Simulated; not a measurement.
# SnLuPd2, r2SCAN: a self-consistent calculation at fixed positions

Program: an electronic-structure code (development build), plane waves with its own PAW datasets. The cell matches entry 1522423 of the Crystallography Open Database, at 1.028 times its volume per atom.

## Input

Lengths are in Å, energies in eV and positions fractional. Keys for the starting density, mixing and convergence are left out.

```yaml
crystal:
  lattice:
    - [0.0, 3.35268, 3.35268]
    - [3.35268, 0.0, 3.35268]
    - [3.35268, 3.35268, 0.0]
  atoms:
    - { symbol: Sn, position: [0.5, 0.5, 0.5] }
    - { symbol: Lu, position: [0.0, 0.0, 0.0] }
    - { symbol: Pd, position: [0.25, 0.25, 0.25] }
    - { symbol: Pd, position: [0.75, 0.75, 0.75] }
kpoints:
  mp_grid: { grid: [5, 5, 5], shift: [0.0, 0.0, 0.0] }
magnetization:
  spin_polarized: false
scf:
  occupations: { method: fermi_dirac, width: 0.0167 }
  lower_state_search: "off"
hamiltonian:
  pseudopotentials: { kind: paw }
  xc: r2scan
basis:
  ecutwfc: 500
```

## Result

- Free energy: -34757.4041 eV per cell, -8689.3510 eV per atom (its zero depends on the PAW datasets)
- Energy extrapolated to zero smearing: -34757.4019 eV per cell
- Valence electrons: 75
- k-points at the start of the run: 10
- Spin: not polarised

Electrons near each atom are the smooth valence density's integral over a sphere (radii in Å: Sn 1.40, Lu 1.40, Pd 1.40). The spheres may overlap, only waves up to 11 Å⁻¹ are summed, and the values aren't ionic charges.

| Atom | Electrons |
|---|---|
| Sn 1 | 12.30 |
| Lu 2 | 22.90 |
| Pd 3 | 17.37 |
| Pd 4 | 17.37 |

Long-wave Fourier components of the smooth valence density, as its integral over the cell times exp(-iG·r), in electrons:

| h k l | d, Å | Re | Im |
|---|---|---|---|
| 0 0 1 | 3.871 | 9.63 | 0.00 |
| 0 1 0 | 3.871 | 9.63 | 0.00 |
| 1 0 0 | 3.871 | 9.63 | 0.00 |
| 1 1 1 | 3.871 | 9.63 | 0.00 |
| 0 1 1 | 3.353 | 1.79 | 0.00 |
| 1 0 1 | 3.353 | 1.79 | 0.00 |
| 1 1 0 | 3.353 | 1.79 | 0.00 |
| 1 2 1 | 2.371 | 39.6 | 0.00 |
| 2 1 1 | 2.371 | 39.6 | 0.00 |
| 0 1 -1 | 2.371 | 39.6 | 0.00 |
| 1 0 -1 | 2.371 | 39.6 | 0.00 |
| 1 1 2 | 2.371 | 39.6 | 0.00 |
| 1 -1 0 | 2.371 | 39.6 | 0.00 |
| 0 1 2 | 2.022 | 7.42 | 0.00 |

This state isn't known to be the ground state.
